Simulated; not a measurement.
# Sr7S8, r2SCAN: a self-consistent calculation at fixed positions

Program: an electronic-structure code (development build), plane waves with its own PAW datasets. The cell is a crystal's, with a point defect. It was generated, and needn't be a real material.

## Input

Lengths are in Å, energies in eV and positions fractional. Keys for the starting density, mixing and convergence are left out.

```yaml
crystal:
  lattice:
    - [0.0, 6.087498, 6.087498]
    - [6.087498, 0.0, 6.087498]
    - [6.087498, 6.087498, 0.0]
  atoms:
    - { symbol: Sr, position: [0.0, 0.0, 0.5] }
    - { symbol: Sr, position: [0.0, 0.5, 0.0] }
    - { symbol: Sr, position: [0.0, 0.5, 0.5] }
    - { symbol: Sr, position: [0.5, 0.0, 0.0] }
    - { symbol: Sr, position: [0.5, 0.0, 0.5] }
    - { symbol: Sr, position: [0.5, 0.5, 0.0] }
    - { symbol: Sr, position: [0.5, 0.5, 0.5] }
    - { symbol: S, position: [0.25, 0.25, 0.25] }
    - { symbol: S, position: [0.25, 0.25, 0.75], spin: 0.3333 }
    - { symbol: S, position: [0.25, 0.75, 0.25], spin: 0.3333 }
    - { symbol: S, position: [0.25, 0.75, 0.75], spin: 0.3333 }
    - { symbol: S, position: [0.75, 0.25, 0.25], spin: 0.3333 }
    - { symbol: S, position: [0.75, 0.25, 0.75], spin: 0.3333 }
    - { symbol: S, position: [0.75, 0.75, 0.25], spin: 0.3333 }
    - { symbol: S, position: [0.75, 0.75, 0.75] }
kpoints:
  mp_grid: { grid: [3, 3, 3], shift: [0.0, 0.0, 0.0] }
magnetization:
  spin_polarized: true
scf:
  occupations: { method: fermi_dirac, width: 0.0149 }
hamiltonian:
  pseudopotentials: { kind: paw }
  xc: r2scan
basis:
  ecutwfc: 500
```

## Result

- Free energy: -32163.3997 eV per cell, -2144.2266 eV per atom (its zero depends on the PAW datasets)
- Energy extrapolated to zero smearing: -32163.3959 eV per cell
- Valence electrons: 118
- k-points at the start of the run: 4
- Spin: collinear
- Total spin moment of the cell: about 1.8 μB

Electrons near each atom are the smooth valence density's integral over a sphere (radii in Å: Sr 1.40, S 1.32). The spheres may overlap, only waves up to 11 Å⁻¹ are summed, and the values aren't ionic charges. The spin moments are the program's own, from other spheres that don't overlap.

| Atom | Electrons | Spin moment, μB |
|---|---|---|
| Sr 1 | 8.00 | 0.00 |
| Sr 2 | 8.00 | 0.00 |
| Sr 3 | 8.00 | 0.00 |
| Sr 4 | 8.00 | 0.00 |
| Sr 5 | 8.00 | 0.00 |
| Sr 6 | 8.00 | 0.00 |
| Sr 7 | 8.02 | 0.02 |
| S 8 | 5.36 | 0.00 |
| S 9 | 5.26 | 0.26 |
| S 10 | 5.26 | 0.26 |
| S 11 | 5.26 | 0.26 |
| S 12 | 5.26 | 0.26 |
| S 13 | 5.26 | 0.26 |
| S 14 | 5.26 | 0.26 |
| S 15 | 5.36 | 0.00 |

Long-wave Fourier components of the smooth valence density, as its integral over the cell times exp(-iG·r), in electrons:

| h k l | d, Å | Re | Im |
|---|---|---|---|
| 0 0 1 | 7.029 | -8.21 | 0.00 |
| 0 1 0 | 7.029 | -8.21 | 0.00 |
| 1 0 0 | 7.029 | -8.21 | 0.00 |
| 1 1 1 | 7.029 | -8.21 | 0.00 |
| 0 1 1 | 6.088 | -7.80 | 0.00 |
| 1 0 1 | 6.088 | -7.80 | 0.00 |
| 1 1 0 | 6.088 | -7.80 | 0.00 |
| 0 1 -1 | 4.304 | -6.30 | 0.00 |
| 1 0 -1 | 4.304 | -6.30 | 0.00 |
| 1 1 2 | 4.304 | -6.30 | 0.00 |
| 1 2 1 | 4.304 | -6.30 | 0.00 |
| 1 -1 0 | 4.304 | -6.30 | 0.00 |
| 2 1 1 | 4.304 | -6.30 | 0.00 |
| 0 1 2 | 3.671 | -5.59 | 0.00 |

This state isn't known to be the ground state.
